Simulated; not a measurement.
# Cs2O6V2, r2SCAN: a self-consistent calculation at fixed positions

Program: an electronic-structure code (development build), plane waves with its own PAW datasets. The cell is a known structure type with other elements put in, then strained and with its atoms displaced. It was generated, and needn't be a real material.

## Input

Lengths are in Å, energies in eV and positions fractional. Keys for the starting density, mixing and convergence are left out.

```yaml
crystal:
  lattice:
    - [3.098691, 5.544053, -0.008697]
    - [-3.220078, 5.614136, 0.068631]
    - [-0.064478, 0.028853, 5.101997]
  atoms:
    - { symbol: Cs, position: [0.332453, 0.341939, 0.247228] }
    - { symbol: Cs, position: [0.663043, 0.671632, 0.760837] }
    - { symbol: O, position: [0.177709, 0.652889, 0.752792] }
    - { symbol: O, position: [0.311371, 0.841055, 0.242959] }
    - { symbol: O, position: [0.166627, 0.169113, 0.756543] }
    - { symbol: O, position: [0.825865, 0.370572, 0.236746] }
    - { symbol: O, position: [0.683216, 0.152516, 0.747426] }
    - { symbol: O, position: [0.831388, 0.835665, 0.237247] }
    - { symbol: V, position: [0.016028, 0.990001, 0.010256] }
    - { symbol: V, position: [0.006356, 0.998505, 0.523649] }
kpoints:
  mp_grid: { grid: [4, 3, 4], shift: [0.0, 0.5, 0.5] }
magnetization:
  spin_polarized: false
scf:
  occupations: { method: methfessel_paxton, width: 0.0159 }
  lower_state_search: "off"
hamiltonian:
  pseudopotentials: { kind: paw }
  xc: r2scan
basis:
  ecutwfc: 500
```

## Result

- Free energy: -20613.9583 eV per cell, -2061.3958 eV per atom (its zero depends on the PAW datasets)
- Energy extrapolated to zero smearing: -20613.9583 eV per cell
- Valence electrons: 80
- k-points at the start of the run: 24
- Spin: not polarised

Electrons near each atom are the smooth valence density's integral over a sphere (radii in Å: Cs 1.40, O 0.95, V 1.40). The spheres may overlap, only waves up to 11 Å⁻¹ are summed, and the values aren't ionic charges.

| Atom | Electrons |
|---|---|
| Cs 1 | 6.70 |
| Cs 2 | 6.70 |
| O 3 | 5.41 |
| O 4 | 5.49 |
| O 5 | 5.42 |
| O 6 | 5.35 |
| O 7 | 5.44 |
| O 8 | 5.40 |
| V 9 | 11.99 |
| V 10 | 11.85 |

Long-wave Fourier components of the smooth valence density, as its integral over the cell times exp(-iG·r), in electrons:

| h k l | d, Å | Re | Im |
|---|---|---|---|
| 1 1 0 | 5.578 | 20.6 | -0.67 |
| 0 1 0 | 5.548 | 20.0 | 1.62 |
| 1 0 0 | 5.446 | 21.4 | -1.68 |
| 0 0 1 | 5.101 | 1.98 | 0.91 |
| 0 1 1 | 3.807 | 1.63 | 2.62 |
| 1 1 1 | 3.784 | -1.28 | 0.33 |
| 1 0 -1 | 3.753 | -0.57 | -0.71 |
| 1 1 -1 | 3.744 | 1.08 | -1.63 |
| 0 1 -1 | 3.705 | -1.89 | -0.84 |
| 1 0 1 | 3.693 | 1.34 | 0.30 |
| 1 2 0 | 3.235 | 15.0 | 1.73 |
| 2 1 0 | 3.174 | 14.3 | -3.20 |
| 1 -1 0 | 3.158 | 14.5 | -1.76 |
| 2 2 0 | 2.789 | -0.28 | -0.13 |

This state isn't known to be the ground state.
